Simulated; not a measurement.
# Hg8O4Cl4, LDA: a self-consistent calculation at fixed positions

Program: an electronic-structure code (development build), plane waves with its own PAW datasets. The cell is strained, with displaced atoms. It was generated, and needn't be a real material.

## Input

Lengths are in Å, energies in eV and positions fractional. Keys for the starting density, mixing and convergence are left out.

```yaml
crystal:
  lattice:
    - [0.018576, 6.067816, 0.060821]
    - [1.876645, -2.970085, 5.639546]
    - [7.832317, -0.033182, -6.019667]
  atoms:
    - { symbol: Hg, position: [0.458017, 0.471259, 0.49903] }
    - { symbol: Hg, position: [0.992632, 0.497255, 0.005219] }
    - { symbol: Hg, position: [0.603632, 0.007743, 0.782166] }
    - { symbol: Hg, position: [0.395275, 0.004754, 0.251379] }
    - { symbol: O, position: [0.736641, 0.157786, 0.952745] }
    - { symbol: O, position: [0.581584, 0.84845, 0.523207] }
    - { symbol: O, position: [0.272851, 0.819526, 0.029396] }
    - { symbol: O, position: [0.402577, 0.13855, 0.453589] }
    - { symbol: Cl, position: [0.485388, 0.363699, 0.138069] }
    - { symbol: Cl, position: [0.104456, 0.62795, 0.35189] }
    - { symbol: Cl, position: [0.528813, 0.647595, 0.863782] }
    - { symbol: Cl, position: [0.906156, 0.372559, 0.643837] }
    - { symbol: Hg, position: [0.269374, 0.10388, 0.909975] }
    - { symbol: Hg, position: [0.16055, 0.931357, 0.600472] }
    - { symbol: Hg, position: [0.747046, 0.903088, 0.102812] }
    - { symbol: Hg, position: [0.860738, 0.088163, 0.399963] }
kpoints:
  mp_grid: { grid: [4, 3, 2], shift: [0.0, 0.0, 0.5] }
magnetization:
  spin_polarized: false
scf:
  occupations: { method: cold, width: 0.1369 }
  lower_state_search: "off"
hamiltonian:
  pseudopotentials: { kind: paw }
  xc: lda
basis:
  ecutwfc: 420
```

## Result

- Free energy: -114566.9295 eV per cell, -7160.4331 eV per atom (its zero depends on the PAW datasets)
- Energy extrapolated to zero smearing: -114566.9295 eV per cell
- Valence electrons: 212
- k-points at the start of the run: 12
- Spin: not polarised

Electrons near each atom are the smooth valence density's integral over a sphere (radii in Å: Hg 1.40, O 0.95, Cl 1.28). The spheres may overlap, only waves up to 11 Å⁻¹ are summed, and the values aren't ionic charges.

| Atom | Electrons |
|---|---|
| Hg 1 | 18.59 |
| Hg 2 | 18.72 |
| Hg 3 | 19.42 |
| Hg 4 | 18.86 |
| O 5 | 5.95 |
| O 6 | 5.40 |
| O 7 | 5.55 |
| O 8 | 5.64 |
| Cl 9 | 6.21 |
| Cl 10 | 6.13 |
| Cl 11 | 6.20 |
| Cl 12 | 6.12 |
| Hg 13 | 18.60 |
| Hg 14 | 18.44 |
| Hg 15 | 18.54 |
| Hg 16 | 18.48 |

Long-wave Fourier components of the smooth valence density, as its integral over the cell times exp(-iG·r), in electrons:

| h k l | d, Å | Re | Im |
|---|---|---|---|
| 0 0 1 | 9.332 | 4.54 | -2.67 |
| 0 1 -1 | 5.733 | -2.29 | 3.55 |
| 0 1 0 | 5.644 | 55.1 | -6.18 |
| 1 0 0 | 5.389 | -21.3 | -5.16 |
| 1 -1 0 | 5.300 | -18.5 | 0.51 |
| 1 0 -1 | 5.020 | 2.89 | 9.56 |
| 1 -1 1 | 4.947 | -16.5 | -1.97 |
| 0 0 2 | 4.666 | 36.8 | 7.17 |
| 1 0 1 | 4.379 | 12.0 | 6.42 |
| 0 1 -2 | 4.368 | -55.2 | -9.92 |
| 1 -1 -1 | 4.331 | -25.8 | 0.97 |
| 0 1 1 | 4.251 | 2.36 | 3.13 |
| 1 0 -2 | 3.837 | 14.7 | 1.78 |
| 1 -1 2 | 3.804 | 11.3 | -3.68 |

This state isn't known to be the ground state.
